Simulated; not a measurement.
# Rb2F8Au2, a composed functional: a self-consistent calculation at fixed positions

Program: an electronic-structure code (development build), plane waves with its own PAW datasets. The cell is a known structure type with other elements put in, at an estimated volume, with no exact symmetry. It was generated, and needn't be a real material.

## Input

Lengths are in Å, energies in eV and positions fractional. Keys for the starting density, mixing and convergence are left out.

```yaml
crystal:
  lattice:
    - [-0.1763146, 5.92038757, 0.00466658]
    - [6.06939066, -0.1763146, 0.1188646]
    - [2.83257785, 2.86756318, -5.71362304]
  atoms:
    - { symbol: Rb, position: [0.250938, 0.263124, 0.486673] }
    - { symbol: Rb, position: [0.742151, 0.742078, 0.519146] }
    - { symbol: F, position: [0.768905, 0.286566, 0.749813] }
    - { symbol: F, position: [0.275554, 0.484816, 0.761486] }
    - { symbol: F, position: [0.383082, 0.901543, 0.811552] }
    - { symbol: F, position: [0.972883, 0.777145, 0.797317] }
    - { symbol: F, position: [0.705986, 0.550755, 0.24197] }
    - { symbol: F, position: [0.203802, 0.746079, 0.236367] }
    - { symbol: F, position: [0.068977, 0.22669, 0.204049] }
    - { symbol: F, position: [0.543335, 0.020337, 0.238202] }
    - { symbol: Au, position: [0.478982, 0.99955, 0.040134] }
    - { symbol: Au, position: [0.023719, 0.506678, 0.972417] }
kpoints:
  mp_grid: { grid: [4, 4, 3], shift: [0.5, 0.0, 0.5] }
magnetization:
  spin_polarized: false
scf:
  occupations: { method: cold, width: 0.1101 }
  lower_state_search: "off"
hamiltonian:
  pseudopotentials: { kind: paw }
  xc: { exchange: r2scan, correlation: pbe }
basis:
  ecutwfc: 500
```

## Result

- Free energy: -39352.1680 eV per cell, -3279.3473 eV per atom (its zero depends on the PAW datasets)
- Energy extrapolated to zero smearing: -39352.1680 eV per cell
- Valence electrons: 112
- k-points at the start of the run: 24
- Spin: not polarised

Electrons near each atom are the smooth valence density's integral over a sphere (radii in Å: Rb 1.40, F 0.96, Au 1.40). The spheres may overlap, only waves up to 11 Å⁻¹ are summed, and the values aren't ionic charges.

| Atom | Electrons |
|---|---|
| Rb 1 | 7.51 |
| Rb 2 | 7.52 |
| F 3 | 6.70 |
| F 4 | 6.97 |
| F 5 | 6.71 |
| F 6 | 6.87 |
| F 7 | 6.70 |
| F 8 | 6.83 |
| F 9 | 6.75 |
| F 10 | 7.08 |
| Au 11 | 19.07 |
| Au 12 | 18.94 |

Long-wave Fourier components of the smooth valence density, as its integral over the cell times exp(-iG·r), in electrons:

| h k l | d, Å | Re | Im |
|---|---|---|---|
| 0 0 1 | 5.772 | 25.9 | -1.43 |
| 0 1 0 | 5.453 | -1.40 | 5.25 |
| 0 1 1 | 5.279 | 0.32 | -6.67 |
| 1 0 0 | 5.270 | 0.65 | -8.48 |
| 1 0 1 | 5.256 | 2.52 | 1.35 |
| 1 -1 0 | 4.362 | -31.1 | -1.90 |
| 1 1 1 | 4.112 | -29.6 | 6.75 |
| 1 -1 1 | 3.524 | -37.0 | -2.88 |
| 1 -1 -1 | 3.437 | -35.3 | 0.89 |
| 1 1 0 | 3.396 | -31.8 | -2.96 |
| 0 1 -1 | 3.308 | 4.52 | 10.1 |
| 1 1 2 | 3.304 | -39.7 | 4.88 |
| 1 0 -1 | 3.230 | 0.74 | -12.3 |
| 1 0 2 | 3.220 | 3.29 | 6.90 |

This state isn't known to be the ground state.
